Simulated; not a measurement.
# Sr2F2Zn2P2, a composed functional: a self-consistent calculation at fixed positions

Program: an electronic-structure code (development build), plane waves with its own PAW datasets. The cell is strained, with displaced atoms. It was generated, and needn't be a real material.

## Input

Lengths are in Å, energies in eV and positions fractional. Keys for the starting density, mixing and convergence are left out.

```yaml
crystal:
  lattice:
    - [4.151765, -0.049375, -0.03223]
    - [-0.049375, 4.176442, 0.013046]
    - [-0.072042, 0.029161, 9.360534]
  atoms:
    - { symbol: Sr, position: [0.261849, 0.231915, 0.338286] }
    - { symbol: Sr, position: [0.795017, 0.761472, 0.647536] }
    - { symbol: F, position: [0.257009, 0.785569, 0.482143] }
    - { symbol: F, position: [0.74353, 0.238676, 0.497199] }
    - { symbol: Zn, position: [0.187069, 0.63997, 0.006174] }
    - { symbol: Zn, position: [0.806414, 0.257322, 0.032617] }
    - { symbol: P, position: [0.777284, 0.67926, 0.152266] }
    - { symbol: P, position: [0.319409, 0.294531, 0.837017] }
kpoints:
  mp_grid: { grid: [3, 3, 1], shift: [0, 0, 0] }
magnetization:
  spin_polarized: false
scf:
  occupations: { method: fermi_dirac }
hamiltonian:
  pseudopotentials: { kind: paw }
  xc:
    exchange: pbe
    correlation: pbe
    exx: { coeff: 0.351, omega: 0.135 }
total_charge: 2
basis:
  ecutwfc: 420
```

## Result

The hybrid ran on the mesh above. Its free energy and density were then corrected to a 4×4×2 mesh, by adding the change that a PBE run showed between the two meshes.

- Free energy: -16882.9102 eV per cell, -2110.3638 eV per atom (its zero depends on the PAW datasets)
- Valence electrons: 66
- k-points at the start of the run: 5
- Spin: not polarised

Electrons near each atom are the smooth valence density's integral over a sphere (radii in Å: Sr 1.40, F 0.96, Zn 1.40, P 1.39). The spheres may overlap, only waves up to 11 Å⁻¹ are summed, and the values aren't ionic charges.

| Atom | Electrons |
|---|---|
| Sr 1 | 7.93 |
| Sr 2 | 7.89 |
| F 3 | 6.75 |
| F 4 | 6.74 |
| Zn 5 | 11.53 |
| Zn 6 | 11.43 |
| P 7 | 4.53 |
| P 8 | 4.08 |

Long-wave Fourier components of the smooth valence density, as its integral over the cell times exp(-iG·r), in electrons:

| h k l | d, Å | Re | Im |
|---|---|---|---|
| 0 0 1 | 9.360 | 3.55 | -3.97 |
| 0 0 2 | 4.680 | 24.8 | -3.74 |
| 0 1 0 | 4.176 | -5.78 | -2.49 |
| 1 0 0 | 4.151 | 7.12 | 0.21 |
| 0 1 1 | 3.822 | -16.7 | -1.87 |
| 1 0 -1 | 3.816 | 10.9 | 0.32 |
| 0 1 -1 | 3.805 | -3.28 | -2.41 |
| 1 0 1 | 3.773 | 1.84 | -0.52 |
| 1 0 -2 | 3.129 | -10.1 | 4.77 |
| 0 1 2 | 3.125 | 4.08 | 0.85 |
| 0 0 3 | 3.120 | 10.1 | -7.27 |
| 0 1 -2 | 3.106 | -12.2 | -1.86 |
| 1 0 2 | 3.082 | 21.3 | -3.53 |
| 1 -1 0 | 2.979 | -15.0 | 1.07 |

This state isn't known to be the ground state.
